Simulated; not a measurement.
# O8Cu2Al4, a composed functional: a self-consistent calculation at fixed positions

Program: an electronic-structure code (development build), plane waves with its own PAW datasets. The cell matches entry 1538458 of the Crystallography Open Database, at 1.017 times its volume per atom.

## Input

Lengths are in Å, energies in eV and positions fractional. Keys for the starting density, mixing and convergence are left out.

```yaml
crystal:
  lattice:
    - [0.0, 4.06037334, 4.06037334]
    - [4.06037334, 0.0, 4.06037334]
    - [4.06037334, 4.06037334, 0.0]
  atoms:
    - { symbol: O, position: [0.375, 0.375, 0.375] }
    - { symbol: O, position: [0.375, 0.875, 0.875] }
    - { symbol: O, position: [0.375, 0.375, 0.875] }
    - { symbol: O, position: [0.875, 0.375, 0.875] }
    - { symbol: O, position: [0.875, 0.375, 0.375] }
    - { symbol: O, position: [0.875, 0.875, 0.875] }
    - { symbol: O, position: [0.375, 0.875, 0.375] }
    - { symbol: O, position: [0.875, 0.875, 0.375] }
    - { symbol: Cu, position: [0.0, 0.0, 0.0] }
    - { symbol: Cu, position: [0.25, 0.25, 0.25] }
    - { symbol: Al, position: [0.625, 0.625, 0.625] }
    - { symbol: Al, position: [0.125, 0.625, 0.625] }
    - { symbol: Al, position: [0.625, 0.625, 0.125] }
    - { symbol: Al, position: [0.625, 0.125, 0.625] }
kpoints:
  mp_grid: { grid: [4, 4, 4], shift: [0.0, 0.0, 0.0] }
magnetization:
  spin_polarized: false
scf:
  occupations: { method: fermi_dirac }
  lower_state_search: "off"
hamiltonian:
  pseudopotentials: { kind: paw }
  xc:
    exchange: { pbe: { weight: 1.0, kappa: 1.244, mu: 0.2633 } }
    correlation: lyp
basis:
  ecutwfc: 420
```

## Result

- Free energy: -20077.7950 eV per cell, -1434.1282 eV per atom (its zero depends on the PAW datasets)
- Energy extrapolated to zero smearing: -20077.6418 eV per cell
- Valence electrons: 98
- k-points at the start of the run: 8
- Spin: not polarised

Electrons near each atom are the smooth valence density's integral over a sphere (radii in Å: O 0.95, Cu 1.40, Al 1.40). The spheres may overlap, only waves up to 11 Å⁻¹ are summed, and the values aren't ionic charges.

| Atom | Electrons |
|---|---|
| O 1 | 5.85 |
| O 2 | 5.85 |
| O 3 | 5.85 |
| O 4 | 5.85 |
| O 5 | 5.85 |
| O 6 | 5.85 |
| O 7 | 5.85 |
| O 8 | 5.85 |
| Cu 9 | 20.59 |
| Cu 10 | 20.59 |
| Al 11 | 2.86 |
| Al 12 | 2.86 |
| Al 13 | 2.86 |
| Al 14 | 2.86 |

Long-wave Fourier components of the smooth valence density, as its integral over the cell times exp(-iG·r), in electrons:

| h k l | d, Å | Re | Im |
|---|---|---|---|
| 0 0 1 | 4.689 | 14.7 | -14.7 |
| 0 1 0 | 4.689 | 14.7 | -14.7 |
| 1 0 0 | 4.689 | 14.7 | -14.7 |
| 1 1 1 | 4.689 | 14.7 | 14.7 |
| 0 1 -1 | 2.871 | 28.3 | 0.00 |
| 1 0 -1 | 2.871 | 28.3 | 0.00 |
| 1 1 2 | 2.871 | 28.3 | 0.00 |
| 1 2 1 | 2.871 | 28.3 | 0.00 |
| 1 -1 0 | 2.871 | 28.3 | 0.00 |
| 2 1 1 | 2.871 | 28.3 | 0.00 |
| 0 1 2 | 2.449 | 13.2 | 13.2 |
| 0 2 1 | 2.449 | 13.2 | 13.2 |
| 1 0 2 | 2.449 | 13.2 | 13.2 |
| 1 1 -1 | 2.449 | 13.2 | -13.2 |

This state isn't known to be the ground state.
